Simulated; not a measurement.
# RhSc, a composed functional: a self-consistent calculation at fixed positions

Program: an electronic-structure code (development build), plane waves with its own PAW datasets. The cell is a known structure type with other elements put in, at an estimated volume. It was generated, and needn't be a real material.

## Input

Lengths are in Å, energies in eV and positions fractional. Keys for the starting density, mixing and convergence are left out.

```yaml
crystal:
  lattice:
    - [3.274767, 0.0, 0.0]
    - [0.0, 3.274767, 0.0]
    - [0.0, 0.0, 3.274767]
  atoms:
    - { symbol: Rh, position: [0.0, 0.0, 0.0] }
    - { symbol: Sc, position: [0.5, 0.5, 0.5] }
kpoints:
  mp_grid: { grid: [6, 6, 6], shift: [0.5, 0.5, 0.5] }
magnetization:
  spin_polarized: false
scf:
  occupations: { method: fermi_dirac }
  lower_state_search: "off"
hamiltonian:
  pseudopotentials: { kind: paw }
  xc: { exchange: pbe, correlation: pbe }
basis:
  ecutwfc: 420
```

## Result

- Free energy: -8540.7615 eV per cell, -4270.3808 eV per atom (its zero depends on the PAW datasets)
- Energy extrapolated to zero smearing: -8540.7568 eV per cell
- Valence electrons: 28
- k-points at the start of the run: 10
- Spin: not polarised

Electrons near each atom are the smooth valence density's integral over a sphere (radii in Å: Rh 1.40, Sc 1.40). The spheres may overlap, only waves up to 11 Å⁻¹ are summed, and the values aren't ionic charges.

| Atom | Electrons |
|---|---|
| Rh 1 | 16.22 |
| Sc 2 | 9.64 |

Long-wave Fourier components of the smooth valence density, as its integral over the cell times exp(-iG·r), in electrons:

| h k l | d, Å | Re | Im |
|---|---|---|---|
| 0 0 1 | 3.275 | 4.73 | 0.00 |
| 0 1 0 | 3.275 | 4.73 | 0.00 |
| 1 0 0 | 3.275 | 4.73 | 0.00 |
| 0 1 1 | 2.316 | 13.0 | 0.00 |
| 0 1 -1 | 2.316 | 13.0 | 0.00 |
| 1 0 1 | 2.316 | 13.0 | 0.00 |
| 1 0 -1 | 2.316 | 13.0 | 0.00 |
| 1 1 0 | 2.316 | 13.0 | 0.00 |
| 1 -1 0 | 2.316 | 13.0 | 0.00 |
| 1 1 1 | 1.891 | 2.27 | 0.00 |
| 1 1 -1 | 1.891 | 2.27 | 0.00 |
| 1 -1 1 | 1.891 | 2.27 | 0.00 |
| 1 -1 -1 | 1.891 | 2.27 | 0.00 |
| 0 0 2 | 1.637 | 7.50 | 0.00 |

This state isn't known to be the ground state.
